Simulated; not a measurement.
# I2Au6Rb4, a composed functional: a self-consistent calculation at fixed positions

Program: an electronic-structure code (development build), plane waves with its own PAW datasets. The cell is a known structure type with other elements put in, at an estimated volume. It was generated, and needn't be a real material.

## Input

Lengths are in Å, energies in eV and positions fractional. Keys for the starting density, mixing and convergence are left out.

```yaml
crystal:
  lattice:
    - [5.854339, 0.0, 0.0]
    - [0.0, 6.973362, 0.0]
    - [0.0, 0.0, 9.355709]
  atoms:
    - { symbol: I, position: [0.25, 0.5, 0.57444] }
    - { symbol: I, position: [0.75, 0.5, 0.42556] }
    - { symbol: Au, position: [0.25, 0.20949, 0.78478] }
    - { symbol: Au, position: [0.25, 0.79051, 0.78478] }
    - { symbol: Au, position: [0.75, 0.79051, 0.21522] }
    - { symbol: Au, position: [0.75, 0.20949, 0.21522] }
    - { symbol: Au, position: [0.0, 0.0, 0.0] }
    - { symbol: Au, position: [0.5, 0.0, 0.0] }
    - { symbol: Rb, position: [0.25, 0.0, 0.3741] }
    - { symbol: Rb, position: [0.75, 0.0, 0.6259] }
    - { symbol: Rb, position: [0.25, 0.5, 0.1328] }
    - { symbol: Rb, position: [0.75, 0.5, 0.8672] }
kpoints:
  mp_grid: { grid: [3, 3, 2], shift: [0.0, 0.0, 0.5] }
magnetization:
  spin_polarized: false
scf:
  occupations: { method: methfessel_paxton, width: 0.0495 }
  lower_state_search: "off"
hamiltonian:
  pseudopotentials: { kind: paw }
  xc: { exchange: { b88: 0.24, slater: 0.76 }, correlation: lda }
basis:
  ecutwfc: 420
```

## Result

- Free energy: -105450.1739 eV per cell, -8787.5145 eV per atom (its zero depends on the PAW datasets)
- Energy extrapolated to zero smearing: -105450.1740 eV per cell
- Valence electrons: 184
- k-points at the start of the run: 4
- Spin: not polarised

Electrons near each atom are the smooth valence density's integral over a sphere (radii in Å: I 1.40, Au 1.40, Rb 1.40). The spheres may overlap, only waves up to 11 Å⁻¹ are summed, and the values aren't ionic charges.

| Atom | Electrons |
|---|---|
| I 1 | 15.12 |
| I 2 | 15.12 |
| Au 3 | 17.77 |
| Au 4 | 17.77 |
| Au 5 | 17.77 |
| Au 6 | 17.77 |
| Au 7 | 17.72 |
| Au 8 | 17.72 |
| Rb 9 | 7.45 |
| Rb 10 | 7.45 |
| Rb 11 | 7.45 |
| Rb 12 | 7.45 |

Long-wave Fourier components of the smooth valence density, as its integral over the cell times exp(-iG·r), in electrons:

| h k l | d, Å | Re | Im |
|---|---|---|---|
| 0 0 1 | 9.356 | 22.8 | 0.00 |
| 0 1 0 | 6.973 | 21.6 | 0.00 |
| 0 1 1 | 5.591 | 43.3 | 0.00 |
| 0 1 -1 | 5.591 | 43.3 | 0.00 |
| 1 0 1 | 4.963 | 55.5 | 0.00 |
| 1 0 -1 | 4.963 | -55.5 | 0.00 |
| 0 0 2 | 4.678 | -10.6 | 0.00 |
| 1 1 1 | 4.043 | 3.26 | 0.00 |
| 1 1 -1 | 4.043 | -3.26 | 0.00 |
| 1 -1 1 | 4.043 | 3.26 | 0.00 |
| 1 -1 -1 | 4.043 | -3.26 | 0.00 |
| 0 1 2 | 3.885 | 1.65 | 0.00 |
| 0 1 -2 | 3.885 | 1.65 | 0.00 |
| 1 0 2 | 3.655 | 3.98 | 0.00 |

This state isn't known to be the ground state.
